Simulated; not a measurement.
# Zn4Ca2Sb3, PBE: a self-consistent calculation at fixed positions

Program: an electronic-structure code (development build), plane waves with its own PAW datasets. The cell is a crystal's, with a point defect. It was generated, and needn't be a real material.

## Input

Lengths are in Å, energies in eV and positions fractional. Keys for the starting density, mixing and convergence are left out.

```yaml
crystal:
  lattice:
    - [6.383979, 3.872435, -0.153723]
    - [-2.100011, 3.823968, -0.033671]
    - [-0.100886, -0.123592, 7.293446]
  atoms:
    - { symbol: Zn, position: [0.162414, 0.495522, 0.625979] }
    - { symbol: Zn, position: [0.663324, 0.001618, 0.63881] }
    - { symbol: Zn, position: [0.330312, 0.006244, 0.370416] }
    - { symbol: Zn, position: [0.836173, 0.493313, 0.368089] }
    - { symbol: Ca, position: [0.998513, 0.000766, 0.00429] }
    - { symbol: Ca, position: [0.498583, 0.48802, 0.99632] }
    - { symbol: Sb, position: [0.167083, 0.497221, 0.253968] }
    - { symbol: Sb, position: [0.336094, 0.995424, 0.74608] }
    - { symbol: Sb, position: [0.837831, 0.505362, 0.748063] }
kpoints:
  mp_grid: { grid: [3, 4, 3], shift: [0.0, 0.5, 0.5] }
magnetization:
  spin_polarized: false
scf:
  occupations: { method: fermi_dirac }
  lower_state_search: "off"
hamiltonian:
  pseudopotentials: { kind: paw }
  xc: pbe
basis:
  ecutwfc: 420
```

## Result

- Free energy: -36365.3717 eV per cell, -4040.5969 eV per atom (its zero depends on the PAW datasets)
- Energy extrapolated to zero smearing: -36365.3382 eV per cell
- Valence electrons: 113
- k-points at the start of the run: 18
- Spin: not polarised

Electrons near each atom are the smooth valence density's integral over a sphere (radii in Å: Zn 1.40, Ca 1.40, Sb 1.40). The spheres may overlap, only waves up to 11 Å⁻¹ are summed, and the values aren't ionic charges.

| Atom | Electrons |
|---|---|
| Zn 1 | 11.31 |
| Zn 2 | 11.22 |
| Zn 3 | 11.19 |
| Zn 4 | 11.06 |
| Ca 5 | 8.45 |
| Ca 6 | 8.41 |
| Sb 7 | 13.33 |
| Sb 8 | 13.33 |
| Sb 9 | 13.32 |

Long-wave Fourier components of the smooth valence density, as its integral over the cell times exp(-iG·r), in electrons:

| h k l | d, Å | Re | Im |
|---|---|---|---|
| 1 0 0 | 7.455 | 7.29 | -12.0 |
| 0 0 1 | 7.288 | -13.6 | 13.6 |
| 1 0 -1 | 5.321 | 10.6 | 8.06 |
| 1 0 1 | 5.109 | -11.5 | -5.84 |
| 0 1 0 | 4.358 | -11.5 | -1.25 |
| 1 1 0 | 3.834 | -22.7 | -8.79 |
| 0 1 -1 | 3.764 | 1.68 | -10.6 |
| 2 0 0 | 3.728 | -19.8 | 9.32 |
| 0 1 1 | 3.717 | -0.58 | 10.9 |
| 1 -1 0 | 3.695 | -21.6 | -9.13 |
| 0 0 2 | 3.644 | -21.2 | -0.03 |
| 1 1 -1 | 3.441 | 22.5 | 6.68 |
| 2 0 -1 | 3.375 | 26.8 | 3.87 |
| 1 1 1 | 3.348 | 27.1 | -4.72 |

This state isn't known to be the ground state.
